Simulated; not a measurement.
# Cu3NbS4, PBEsol +U: a self-consistent calculation at fixed positions

Program: an electronic-structure code (development build), plane waves with its own PAW datasets. The cell matches entry 2206580 of the Crystallography Open Database, at 0.998 times its volume per atom.

## Input

Lengths are in Å, energies in eV and positions fractional. Keys for the starting density, mixing and convergence are left out.

```yaml
crystal:
  lattice:
    - [5.49692892, 0.0, 0.0]
    - [0.0, 5.49692892, 0.0]
    - [0.0, 0.0, 5.49692892]
  atoms:
    - { symbol: Cu, position: [0.5, 0.0, 0.0] }
    - { symbol: Cu, position: [0.0, 0.5, 0.0] }
    - { symbol: Cu, position: [0.0, 0.0, 0.5] }
    - { symbol: Nb, position: [0.0, 0.0, 0.0] }
    - { symbol: S, position: [0.2426, 0.2426, 0.2426] }
    - { symbol: S, position: [0.2426, 0.7574, 0.7574] }
    - { symbol: S, position: [0.7574, 0.7574, 0.2426] }
    - { symbol: S, position: [0.7574, 0.2426, 0.7574] }
kpoints:
  mp_grid: { grid: [4, 4, 4], shift: [0.5, 0.5, 0.5] }
magnetization:
  spin_polarized: false
scf:
  occupations: { method: fermi_dirac }
  lower_state_search: "off"
hamiltonian:
  pseudopotentials: { kind: paw }
  xc: pbesol
  hubbard:
    projectors: all-electron-ortho-atomic
    sites: [{ species: Cu, l: d, u_eff: 2.74 }]
basis:
  ecutwfc: 420
```

## Result

- Free energy: -27805.2436 eV per cell, -3475.6555 eV per atom (its zero depends on the PAW datasets)
- Energy extrapolated to zero smearing: -27805.2436 eV per cell
- Valence electrons: 94
- k-points at the start of the run: 4
- Spin: not polarised

Electrons near each atom are the smooth valence density's integral over a sphere (radii in Å: Cu 1.40, Nb 1.40, S 1.32). The spheres may overlap, only waves up to 11 Å⁻¹ are summed, and the values aren't ionic charges.

| Atom | Electrons |
|---|---|
| Cu 1 | 18.78 |
| Cu 2 | 18.78 |
| Cu 3 | 18.78 |
| Nb 4 | 11.79 |
| S 5 | 5.43 |
| S 6 | 5.43 |
| S 7 | 5.43 |
| S 8 | 5.43 |

Eigenvalues of the Hubbard occupation matrices (for one spin):

- Cu 1 3d: 0.96 0.97 0.99 0.99 0.99
- Cu 2 3d: 0.96 0.97 0.99 0.99 0.99
- Cu 3 3d: 0.96 0.97 0.99 0.99 0.99

Long-wave Fourier components of the smooth valence density, as its integral over the cell times exp(-iG·r), in electrons:

| h k l | d, Å | Re | Im |
|---|---|---|---|
| 0 0 1 | 5.497 | 28.6 | 0.00 |
| 0 1 0 | 5.497 | 28.6 | 0.00 |
| 1 0 0 | 5.497 | 28.6 | 0.00 |
| 0 1 1 | 3.887 | -7.44 | 0.00 |
| 0 1 -1 | 3.887 | -7.44 | 0.00 |
| 1 0 1 | 3.887 | -7.44 | 0.00 |
| 1 0 -1 | 3.887 | -7.44 | 0.00 |
| 1 1 0 | 3.887 | -7.44 | 0.00 |
| 1 -1 0 | 3.887 | -7.44 | 0.00 |
| 1 1 1 | 3.174 | -37.6 | 11.3 |
| 1 1 -1 | 3.174 | -37.6 | -11.3 |
| 1 -1 1 | 3.174 | -37.6 | -11.3 |
| 1 -1 -1 | 3.174 | -37.6 | 11.3 |
| 0 0 2 | 2.748 | 39.3 | 0.00 |

This state isn't known to be the ground state.
